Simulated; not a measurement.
# Al3Gd3Ge2Ru, LDA: a self-consistent calculation at fixed positions

Program: an electronic-structure code (development build), plane waves with its own PAW datasets. The cell is a known structure type with other elements put in, then strained and with its atoms displaced. It was generated, and needn't be a real material.

## Input

Lengths are in Å, energies in eV and positions fractional. Keys for the starting density, mixing and convergence are left out.

```yaml
crystal:
  lattice:
    - [7.25278, -0.031999, 0.020948]
    - [-0.031999, 7.228851, -0.030636]
    - [0.012532, -0.018327, 4.305659]
  atoms:
    - { symbol: Al, position: [0.231261, 0.008336, 0.495742] }
    - { symbol: Al, position: [0.794713, 0.774056, 0.495738] }
    - { symbol: Al, position: [0.01192, 0.200764, 0.519441] }
    - { symbol: Gd, position: [0.583261, 0.993011, 0.001308] }
    - { symbol: Gd, position: [0.425158, 0.381412, 0.940598] }
    - { symbol: Gd, position: [0.037143, 0.601183, 0.991902] }
    - { symbol: Ge, position: [0.355571, 0.671597, 0.466064] }
    - { symbol: Ge, position: [0.671664, 0.324481, 0.44629] }
    - { symbol: Ru, position: [0.025848, 0.016296, 0.985845] }
kpoints:
  mp_grid: { grid: [3, 3, 4], shift: [0.0, 0.5, 0.0] }
magnetization:
  spin_polarized: false
scf:
  occupations: { method: fermi_dirac, width: 0.0308 }
  lower_state_search: "off"
hamiltonian:
  pseudopotentials: { kind: paw }
  xc: lda
basis:
  ecutwfc: 420
```

## Result

- Free energy: -43087.2506 eV per cell, -4787.4723 eV per atom (its zero depends on the PAW datasets)
- Energy extrapolated to zero smearing: -43087.0197 eV per cell
- Valence electrons: 107
- k-points at the start of the run: 19
- Spin: not polarised

Electrons near each atom are the smooth valence density's integral over a sphere (radii in Å: Al 1.40, Gd 1.40, Ge 1.40, Ru 1.40). The spheres may overlap, only waves up to 11 Å⁻¹ are summed, and the values aren't ionic charges.

| Atom | Electrons |
|---|---|
| Al 1 | 2.31 |
| Al 2 | 1.84 |
| Al 3 | 2.34 |
| Gd 4 | 15.85 |
| Gd 5 | 15.93 |
| Gd 6 | 15.85 |
| Ge 7 | 12.82 |
| Ge 8 | 12.86 |
| Ru 9 | 15.06 |

Long-wave Fourier components of the smooth valence density, as its integral over the cell times exp(-iG·r), in electrons:

| h k l | d, Å | Re | Im |
|---|---|---|---|
| 1 0 0 | 7.253 | -9.14 | -4.39 |
| 0 1 0 | 7.228 | -2.78 | -2.35 |
| 1 -1 0 | 5.142 | -7.39 | -1.85 |
| 1 1 0 | 5.097 | 18.9 | 23.4 |
| 0 0 1 | 4.306 | 25.6 | 0.47 |
| 0 1 -1 | 3.713 | 11.7 | -1.10 |
| 1 0 1 | 3.712 | 16.0 | -3.30 |
| 1 0 -1 | 3.693 | 8.48 | -5.17 |
| 0 1 1 | 3.685 | 15.2 | -1.44 |
| 2 0 0 | 3.626 | 25.4 | -8.20 |
| 0 2 0 | 3.614 | 14.5 | -1.48 |
| 1 -1 1 | 3.318 | 9.55 | 4.38 |
| 1 1 -1 | 3.292 | -18.3 | 27.0 |
| 1 1 1 | 3.286 | -26.7 | 20.2 |

This state isn't known to be the ground state.
